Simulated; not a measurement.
# AuY, a composed functional: a self-consistent calculation at fixed positions

Program: an electronic-structure code (development build), plane waves with its own PAW datasets. The cell matches entry 1510318 of the Crystallography Open Database, at 1.027 times its volume per atom.

## Input

Lengths are in Å, energies in eV and positions fractional. Keys for the starting density, mixing and convergence are left out.

```yaml
crystal:
  lattice:
    - [3.590845, 0.0, 0.0]
    - [0.0, 3.590845, 0.0]
    - [0.0, 0.0, 3.590845]
  atoms:
    - { symbol: Au, position: [0.0, 0.0, 0.0] }
    - { symbol: "Y", position: [0.5, 0.5, 0.5] }
kpoints:
  mp_grid: { grid: [5, 5, 5], shift: [0.0, 0.0, 0.0] }
magnetization:
  spin_polarized: false
scf:
  occupations: { method: fermi_dirac, width: 0.0249 }
  lower_state_search: "off"
hamiltonian:
  pseudopotentials: { kind: paw }
  xc: { exchange: { slater: 0.13, pbe: 0.87 }, correlation: lda }
basis:
  ecutwfc: 420
```

## Result

- Free energy: -17068.3844 eV per cell, -8534.1922 eV per atom (its zero depends on the PAW datasets)
- Energy extrapolated to zero smearing: -17068.3820 eV per cell
- Valence electrons: 30
- k-points at the start of the run: 10
- Spin: not polarised

Electrons near each atom are the smooth valence density's integral over a sphere (radii in Å: Au 1.40, Y 1.40). The spheres may overlap, only waves up to 11 Å⁻¹ are summed, and the values aren't ionic charges.

| Atom | Electrons |
|---|---|
| Au 1 | 17.94 |
| Y 2 | 8.86 |

Long-wave Fourier components of the smooth valence density, as its integral over the cell times exp(-iG·r), in electrons:

| h k l | d, Å | Re | Im |
|---|---|---|---|
| 0 0 1 | 3.591 | 7.23 | 0.00 |
| 0 1 0 | 3.591 | 7.23 | 0.00 |
| 1 0 0 | 3.591 | 7.23 | 0.00 |
| 0 1 1 | 2.539 | 14.1 | 0.00 |
| 0 1 -1 | 2.539 | 14.1 | 0.00 |
| 1 0 1 | 2.539 | 14.1 | 0.00 |
| 1 0 -1 | 2.539 | 14.1 | 0.00 |
| 1 1 0 | 2.539 | 14.1 | 0.00 |
| 1 -1 0 | 2.539 | 14.1 | 0.00 |
| 1 1 1 | 2.073 | 4.23 | 0.00 |
| 1 1 -1 | 2.073 | 4.23 | 0.00 |
| 1 -1 1 | 2.073 | 4.23 | 0.00 |
| 1 -1 -1 | 2.073 | 4.23 | 0.00 |
| 0 0 2 | 1.795 | 7.91 | 0.00 |

This state isn't known to be the ground state.
